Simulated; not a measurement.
# Sc2Si4, PBE: a self-consistent calculation at fixed positions

Program: an electronic-structure code (development build), plane waves with its own PAW datasets. The cell is strained, with displaced atoms. It was generated, and needn't be a real material.

## Input

Lengths are in Å, energies in eV and positions fractional. Keys for the starting density, mixing and convergence are left out.

```yaml
crystal:
  lattice:
    - [5.612129, 3.153908, 0.019543]
    - [-1.859176, 3.13393, -0.000354]
    - [0.010538, 0.005651, 3.883204]
  atoms:
    - { symbol: Sc, position: [0.999746, 0.017235, 0.082504] }
    - { symbol: Sc, position: [0.525052, 0.52157, 0.943174] }
    - { symbol: Si, position: [0.158916, 0.573861, 0.51285] }
    - { symbol: Si, position: [0.653792, 0.107149, 0.495018] }
    - { symbol: Si, position: [0.294482, 0.99153, 0.516661] }
    - { symbol: Si, position: [0.821762, 0.510676, 0.44219] }
kpoints:
  mp_grid: { grid: [3, 5, 5], shift: [0.0, 0.5, 0.5] }
magnetization:
  spin_polarized: false
scf:
  occupations: { method: fermi_dirac, width: 0.0577 }
  lower_state_search: "off"
hamiltonian:
  pseudopotentials: { kind: paw }
  xc: pbe
basis:
  ecutwfc: 420
```

## Result

- Free energy: -6810.2227 eV per cell, -1135.0371 eV per atom (its zero depends on the PAW datasets)
- Energy extrapolated to zero smearing: -6810.2082 eV per cell
- Valence electrons: 38
- k-points at the start of the run: 38
- Spin: not polarised

Electrons near each atom are the smooth valence density's integral over a sphere (radii in Å: Sc 1.40, Si 1.40). The spheres may overlap, only waves up to 11 Å⁻¹ are summed, and the values aren't ionic charges.

| Atom | Electrons |
|---|---|
| Sc 1 | 9.91 |
| Sc 2 | 9.78 |
| Si 3 | 4.48 |
| Si 4 | 4.29 |
| Si 5 | 4.38 |
| Si 6 | 4.42 |

Long-wave Fourier components of the smooth valence density, as its integral over the cell times exp(-iG·r), in electrons:

| h k l | d, Å | Re | Im |
|---|---|---|---|
| 1 0 0 | 6.436 | 0.55 | 1.29 |
| 0 0 1 | 3.883 | 6.22 | -1.56 |
| 0 1 0 | 3.643 | -0.17 | 0.10 |
| 1 0 1 | 3.334 | -0.18 | -4.91 |
| 1 0 -1 | 3.316 | -0.94 | 7.36 |
| 2 0 0 | 3.218 | 9.99 | -2.88 |
| 1 -1 0 | 3.203 | 9.89 | -1.00 |
| 1 1 0 | 3.139 | 12.2 | -2.47 |
| 0 1 -1 | 2.657 | 0.33 | 4.77 |
| 0 1 1 | 2.657 | -0.91 | -4.34 |
| 2 0 1 | 2.485 | 11.4 | -1.98 |
| 1 -1 1 | 2.474 | 11.2 | 0.27 |
| 2 0 -1 | 2.470 | 9.80 | -0.35 |
| 1 -1 -1 | 2.467 | 10.7 | 1.74 |

This state isn't known to be the ground state.
